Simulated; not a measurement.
# Dy2Ru4Si4, r2SCAN: a self-consistent calculation at fixed positions

Program: an electronic-structure code (development build), plane waves with its own PAW datasets. The cell is a slab in vacuum. It was generated, and needn't be a real material.

## Input

Lengths are in Å, energies in eV and positions fractional. Keys for the starting density, mixing and convergence are left out.

```yaml
crystal:
  lattice:
    - [4.164905, 0.0, 0.0]
    - [2.106219, 5.17772, 0.0]
    - [0.0, 0.0, 23.95093542]
  atoms:
    - { symbol: Dy, position: [0.015289, 0.934314, 0.35489219] }
    - { symbol: Dy, position: [0.254191, 0.618078, 0.52632353] }
    - { symbol: Ru, position: [0.312192, 0.318918, 0.38658575] }
    - { symbol: Ru, position: [0.460705, 0.047706, 0.5620367] }
    - { symbol: Ru, position: [0.886291, 0.244528, 0.48137516] }
    - { symbol: Ru, position: [0.942287, 0.907052, 0.64510781] }
    - { symbol: Si, position: [0.479305, 0.039019, 0.4520669] }
    - { symbol: Si, position: [0.604085, 0.729411, 0.6370112] }
    - { symbol: Si, position: [0.760728, 0.561053, 0.43381349] }
    - { symbol: Si, position: [0.863763, 0.259421, 0.5923644] }
kpoints:
  mp_grid: { grid: [5, 4, 1], shift: [0.5, 0.5, 0.0] }
magnetization:
  spin_polarized: false
scf:
  occupations: { method: gaussian, width: 0.09 }
hamiltonian:
  pseudopotentials: { kind: paw }
  xc: r2scan
efield:
  axis: 3
  dipole_correction: true
  amplitude: -0.126
basis:
  ecutwfc: 500
```

## Result

- Free energy: -47344.4437 eV per cell, -4734.4444 eV per atom (its zero depends on the PAW datasets)
- Energy extrapolated to zero smearing: -47344.3603 eV per cell
- Valence electrons: 120
- k-points at the start of the run: 10
- Spin: not polarised

Electrons near each atom are the smooth valence density's integral over a sphere (radii in Å: Dy 1.40, Ru 1.40, Si 1.40). The spheres may overlap, only waves up to 11 Å⁻¹ are summed, and the values aren't ionic charges.

| Atom | Electrons |
|---|---|
| Dy 1 | 17.76 |
| Dy 2 | 17.81 |
| Ru 3 | 15.27 |
| Ru 4 | 15.27 |
| Ru 5 | 15.61 |
| Ru 6 | 15.48 |
| Si 7 | 4.00 |
| Si 8 | 4.03 |
| Si 9 | 4.14 |
| Si 10 | 3.66 |

Long-wave Fourier components of the smooth valence density, as its integral over the cell times exp(-iG·r), in electrons:

| h k l | d, Å | Re | Im |
|---|---|---|---|
| 0 0 1 | 23.951 | -97.0 | -3.62 |
| 0 0 2 | 11.976 | 44.3 | 3.23 |
| 0 0 3 | 7.984 | 2.81 | 2.54 |
| 0 0 4 | 5.988 | -18.6 | -11.5 |
| 0 1 0 | 5.178 | 21.2 | -4.18 |
| 0 1 1 | 5.061 | -22.7 | 9.99 |
| 0 1 -1 | 5.061 | -1.04 | 3.54 |
| 0 0 5 | 4.790 | 4.01 | 19.0 |
| 0 1 2 | 4.753 | 7.52 | -17.5 |
| 0 1 -2 | 4.753 | -24.7 | -5.01 |
| 0 1 3 | 4.344 | 9.48 | 19.5 |
| 0 1 -3 | 4.344 | 38.2 | 3.11 |
| 0 0 6 | 3.992 | 19.3 | -20.9 |
| 0 1 4 | 3.917 | -14.4 | -11.8 |

This state isn't known to be the ground state.
